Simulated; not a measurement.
# Se4Ga4, PBE with spin-orbit coupling: a self-consistent calculation at fixed positions

Program: an electronic-structure code (development build), plane waves with its own PAW datasets. The cell matches entry 2105478 of the Crystallography Open Database, at 0.993 times its volume per atom.

## Input

Lengths are in Å, energies in eV and positions fractional. Keys for the starting density, mixing and convergence are left out.

```yaml
crystal:
  lattice:
    - [3.73435359, 0.0, 0.0]
    - [-1.8671768, 3.234042, 0.0]
    - [0.0, 0.0, 15.88222678]
  atoms:
    - { symbol: Se, position: [0.6667, 0.3333, 0.15] }
    - { symbol: Se, position: [0.6666, 0.3333, 0.85] }
    - { symbol: Ga, position: [0.3333, 0.6667, 0.425] }
    - { symbol: Ga, position: [0.3334, 0.6667, 0.575] }
    - { symbol: Ga, position: [0.0, 0.0, 0.075] }
    - { symbol: Ga, position: [0.0, 0.0, 0.925] }
    - { symbol: Se, position: [0.0, 0.0, 0.35] }
    - { symbol: Se, position: [0.0, 0.0, 0.65] }
kpoints:
  mp_grid: { grid: [6, 6, 2], shift: [0.0, 0.0, 0.0] }
magnetization:
  noncollinear: true
  spin_orbit: true
scf:
  occupations: { method: fermi_dirac }
hamiltonian:
  pseudopotentials: { kind: paw_fr }
  xc: pbe
basis:
  ecutwfc: 420
```

## Result

- Free energy: -37013.8846 eV per cell, -4626.7356 eV per atom (its zero depends on the PAW datasets)
- Energy extrapolated to zero smearing: -37013.8844 eV per cell
- Valence electrons: 116
- k-points at the start of the run: 26
- Spin: spinor wavefunctions, with every site's spin moment under 0.01 μB

Electrons near each atom are the smooth valence density's integral over a sphere (radii in Å: Se 1.40, Ga 1.40). The spheres may overlap, only waves up to 11 Å⁻¹ are summed, and the values aren't ionic charges.

| Atom | Electrons |
|---|---|
| Se 1 | 15.11 |
| Se 2 | 15.11 |
| Ga 3 | 12.19 |
| Ga 4 | 12.19 |
| Ga 5 | 12.18 |
| Ga 6 | 12.18 |
| Se 7 | 15.10 |
| Se 8 | 15.10 |

Long-wave Fourier components of the smooth valence density, as its integral over the cell times exp(-iG·r), in electrons:

| h k l | d, Å | Re | Im |
|---|---|---|---|
| 0 0 2 | 7.941 | 9.98 | 0.00 |
| 0 0 4 | 3.971 | -53.4 | 0.00 |
| 1 0 0 | 3.234 | 20.9 | 3.47 |
| 1 -1 0 | 3.234 | 20.9 | -3.47 |
| 0 1 0 | 3.234 | 20.9 | -3.47 |
| 1 0 1 | 3.169 | 5.04 | 26.0 |
| 1 0 -1 | 3.169 | 5.04 | 26.0 |
| 1 -1 1 | 3.169 | 5.04 | -26.0 |
| 1 -1 -1 | 3.169 | 5.04 | -26.0 |
| 0 1 1 | 3.169 | 5.04 | -26.0 |
| 0 1 -1 | 3.169 | 5.04 | -26.0 |
| 1 -1 2 | 2.995 | 2.03 | 15.1 |
| 1 -1 -2 | 2.995 | 2.02 | 15.1 |
| 1 0 2 | 2.995 | 2.03 | -15.1 |

This state isn't known to be the ground state.
